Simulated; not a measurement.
# SrSb2O6, r2SCAN: a self-consistent calculation at fixed positions

Program: an electronic-structure code (development build), plane waves with its own PAW datasets. The cell is strained, with displaced atoms. It was generated, and needn't be a real material.

## Input

Lengths are in Å, energies in eV and positions fractional. Keys for the starting density, mixing and convergence are left out.

```yaml
crystal:
  lattice:
    - [2.696268, 4.676916, 0.000835]
    - [-2.674843, 4.664547, -0.020779]
    - [0.021997, -0.011719, 5.519586]
  atoms:
    - { symbol: Sr, position: [0.974881, 0.997103, 0.962256] }
    - { symbol: Sb, position: [0.36872, 0.313244, 0.449469] }
    - { symbol: Sb, position: [0.678947, 0.673676, 0.509896] }
    - { symbol: O, position: [0.392939, 0.69002, 0.305348] }
    - { symbol: O, position: [0.943842, 0.399136, 0.342311] }
    - { symbol: O, position: [0.628318, 0.968504, 0.303249] }
    - { symbol: O, position: [0.996452, 0.641314, 0.671926] }
    - { symbol: O, position: [0.672749, 0.357946, 0.699365] }
    - { symbol: O, position: [0.353311, 0.995369, 0.687246] }
kpoints:
  mp_grid: { grid: [4, 4, 3], shift: [0.0, 0.0, 0.0] }
magnetization:
  spin_polarized: false
scf:
  occupations: { method: tetrahedron }
  lower_state_search: "off"
hamiltonian:
  pseudopotentials: { kind: paw }
  xc: r2scan
basis:
  ecutwfc: 500
```

## Result

- Free energy: -19962.9174 eV per cell, -2218.1019 eV per atom (its zero depends on the PAW datasets)
- Valence electrons: 76
- k-points at the start of the run: 26
- Spin: not polarised

Electrons near each atom are the smooth valence density's integral over a sphere (radii in Å: Sr 1.40, Sb 1.40, O 0.95). The spheres may overlap, only waves up to 11 Å⁻¹ are summed, and the values aren't ionic charges.

| Atom | Electrons |
|---|---|
| Sr 1 | 8.02 |
| Sb 2 | 13.27 |
| Sb 3 | 15.09 |
| O 4 | 5.72 |
| O 5 | 5.92 |
| O 6 | 5.93 |
| O 7 | 5.80 |
| O 8 | 5.71 |
| O 9 | 5.71 |

Long-wave Fourier components of the smooth valence density, as its integral over the cell times exp(-iG·r), in electrons:

| h k l | d, Å | Re | Im |
|---|---|---|---|
| 0 0 1 | 5.519 | -29.8 | -0.92 |
| 1 1 0 | 4.671 | -8.81 | -3.14 |
| 1 0 0 | 4.665 | -9.03 | 6.00 |
| 0 1 0 | 4.647 | -5.27 | 2.83 |
| 1 1 -1 | 3.573 | 16.4 | -0.82 |
| 1 0 1 | 3.572 | 13.6 | 3.38 |
| 0 1 -1 | 3.571 | 15.7 | -2.49 |
| 1 1 1 | 3.558 | 18.6 | 5.89 |
| 1 0 -1 | 3.555 | 16.8 | -7.53 |
| 0 1 1 | 3.539 | 14.7 | 0.60 |
| 0 0 2 | 2.760 | 1.29 | 5.93 |
| 2 1 0 | 2.699 | 9.55 | -0.46 |
| 1 2 0 | 2.688 | 10.0 | -0.53 |
| 1 -1 0 | 2.686 | 5.01 | -4.13 |

This state isn't known to be the ground state.
